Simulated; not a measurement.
# ZrBaO3, HSE06 with spin-orbit coupling: a self-consistent calculation at fixed positions

Program: an electronic-structure code (development build), plane waves with its own PAW datasets. The cell is strained, with displaced atoms. It was generated, and needn't be a real material.

## Input

Lengths are in Å, energies in eV and positions fractional. Keys for the starting density, mixing and convergence are left out.

```yaml
crystal:
  lattice:
    - [4.202513, -0.009347, -0.000452]
    - [-0.009347, 4.21785, -0.008543]
    - [-0.000452, -0.008543, 4.22981]
  atoms:
    - { symbol: Zr, position: [0.002843, 0.001227, 0.995288] }
    - { symbol: Ba, position: [0.513957, 0.49386, 0.508289] }
    - { symbol: O, position: [0.506523, 0.001289, 0.994128] }
    - { symbol: O, position: [0.990074, 0.50641, 0.992445] }
    - { symbol: O, position: [0.996662, 0.001779, 0.50138] }
kpoints:
  mp_grid: { grid: [3, 3, 3], shift: [0, 0, 0] }
magnetization:
  noncollinear: true
  spin_orbit: true
scf:
  occupations: { method: fermi_dirac }
hamiltonian:
  pseudopotentials: { kind: paw_fr }
  xc: hse06
basis:
  ecutwfc: 420
```

## Result

The hybrid ran on the mesh above. Its free energy and density were then corrected to a 4×4×4 mesh, by adding the change that a PBE run showed between the two meshes.

- Free energy: -11848.8972 eV per cell, -2369.7794 eV per atom (its zero depends on the PAW datasets)
- Valence electrons: 40
- k-points at the start of the run: 14
- Spin: spinor wavefunctions, with every site's spin moment under 0.01 μB

Electrons near each atom are the smooth valence density's integral over a sphere (radii in Å: Zr 1.40, Ba 1.40, O 0.95). The spheres may overlap, only waves up to 11 Å⁻¹ are summed, and the values aren't ionic charges.

| Atom | Electrons |
|---|---|
| Zr 1 | 10.32 |
| Ba 2 | 7.35 |
| O 3 | 5.76 |
| O 4 | 5.76 |
| O 5 | 5.75 |

Long-wave Fourier components of the smooth valence density, as its integral over the cell times exp(-iG·r), in electrons:

| h k l | d, Å | Re | Im |
|---|---|---|---|
| 0 0 1 | 4.230 | 7.70 | 1.03 |
| 0 1 0 | 4.218 | 7.71 | -0.16 |
| 1 0 0 | 4.202 | 7.71 | 1.02 |
| 0 1 -1 | 2.993 | 4.62 | 0.30 |
| 1 -1 0 | 2.984 | 4.59 | -0.66 |
| 1 0 -1 | 2.982 | 4.59 | -0.11 |
| 1 0 1 | 2.981 | 4.52 | 0.07 |
| 0 1 1 | 2.981 | 4.58 | 0.28 |
| 1 1 0 | 2.970 | 4.55 | -0.14 |
| 1 -1 1 | 2.441 | -9.23 | -0.23 |
| 1 -1 -1 | 2.435 | -9.25 | -0.13 |
| 1 1 -1 | 2.434 | -9.25 | 0.11 |
| 1 1 1 | 2.427 | -9.21 | 0.00 |
| 0 0 2 | 2.115 | 14.7 | 0.57 |

This state isn't known to be the ground state.
